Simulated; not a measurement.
# Mo4B4, PBE: a self-consistent calculation at fixed positions

Program: an electronic-structure code (development build), plane waves with its own PAW datasets. The cell is strained, with displaced atoms. It was generated, and needn't be a real material.

## Input

Lengths are in Å, energies in eV and positions fractional. Keys for the starting density, mixing and convergence are left out.

```yaml
crystal:
  lattice:
    - [-0.064622, 3.192053, 0.034188]
    - [3.134868, -0.064622, 0.023661]
    - [1.470465, 1.47029, -8.819909]
  atoms:
    - { symbol: Mo, position: [0.188817, 0.194204, 0.608717] }
    - { symbol: Mo, position: [0.939283, 0.448221, 0.102074] }
    - { symbol: Mo, position: [0.539696, 0.040393, 0.893528] }
    - { symbol: Mo, position: [0.800412, 0.814852, 0.394912] }
    - { symbol: B, position: [0.343926, 0.357138, 0.294962] }
    - { symbol: B, position: [0.096863, 0.602047, 0.794346] }
    - { symbol: B, position: [0.405972, 0.895736, 0.199646] }
    - { symbol: B, position: [0.64238, 0.648986, 0.703043] }
kpoints:
  mp_grid: { grid: [6, 6, 2], shift: [0.5, 0.0, 0.5] }
magnetization:
  spin_polarized: false
scf:
  occupations: { method: fermi_dirac }
  lower_state_search: "off"
hamiltonian:
  pseudopotentials: { kind: paw }
  xc: pbe
basis:
  ecutwfc: 420
```

## Result

- Free energy: -20451.1426 eV per cell, -2556.3928 eV per atom (its zero depends on the PAW datasets)
- Energy extrapolated to zero smearing: -20451.0860 eV per cell
- Valence electrons: 68
- k-points at the start of the run: 36
- Spin: not polarised

Electrons near each atom are the smooth valence density's integral over a sphere (radii in Å: Mo 1.40, B 1.15). The spheres may overlap, only waves up to 11 Å⁻¹ are summed, and the values aren't ionic charges.

| Atom | Electrons |
|---|---|
| Mo 1 | 12.87 |
| Mo 2 | 12.82 |
| Mo 3 | 12.86 |
| Mo 4 | 12.79 |
| B 5 | 3.24 |
| B 6 | 3.30 |
| B 7 | 3.25 |
| B 8 | 3.29 |

Long-wave Fourier components of the smooth valence density, as the integral over the cell of the density times exp(-iG·r), in electrons:

| h k l | d, Å | Re | Im |
|---|---|---|---|
| 0 0 1 | 8.847 | 0.31 | 0.54 |
| 0 0 2 | 4.423 | 3.09 | -0.13 |
| 1 0 0 | 3.151 | 3.46 | 3.45 |
| 1 0 1 | 3.127 | 3.73 | -3.49 |
| 0 1 0 | 3.093 | 4.29 | -2.92 |
| 0 1 1 | 3.076 | 2.64 | 3.84 |
| 0 0 3 | 2.949 | 0.66 | -0.55 |
| 1 0 -1 | 2.831 | -10.6 | 9.03 |
| 0 1 -1 | 2.784 | -9.71 | -9.00 |
| 1 0 2 | 2.780 | -8.50 | -9.53 |
| 0 1 2 | 2.749 | -9.84 | 10.2 |
| 1 0 -2 | 2.395 | 11.2 | 12.3 |
| 0 1 -2 | 2.364 | 11.5 | -11.6 |
| 1 0 3 | 2.344 | 12.5 | -11.3 |

This state isn't known to be the ground state.
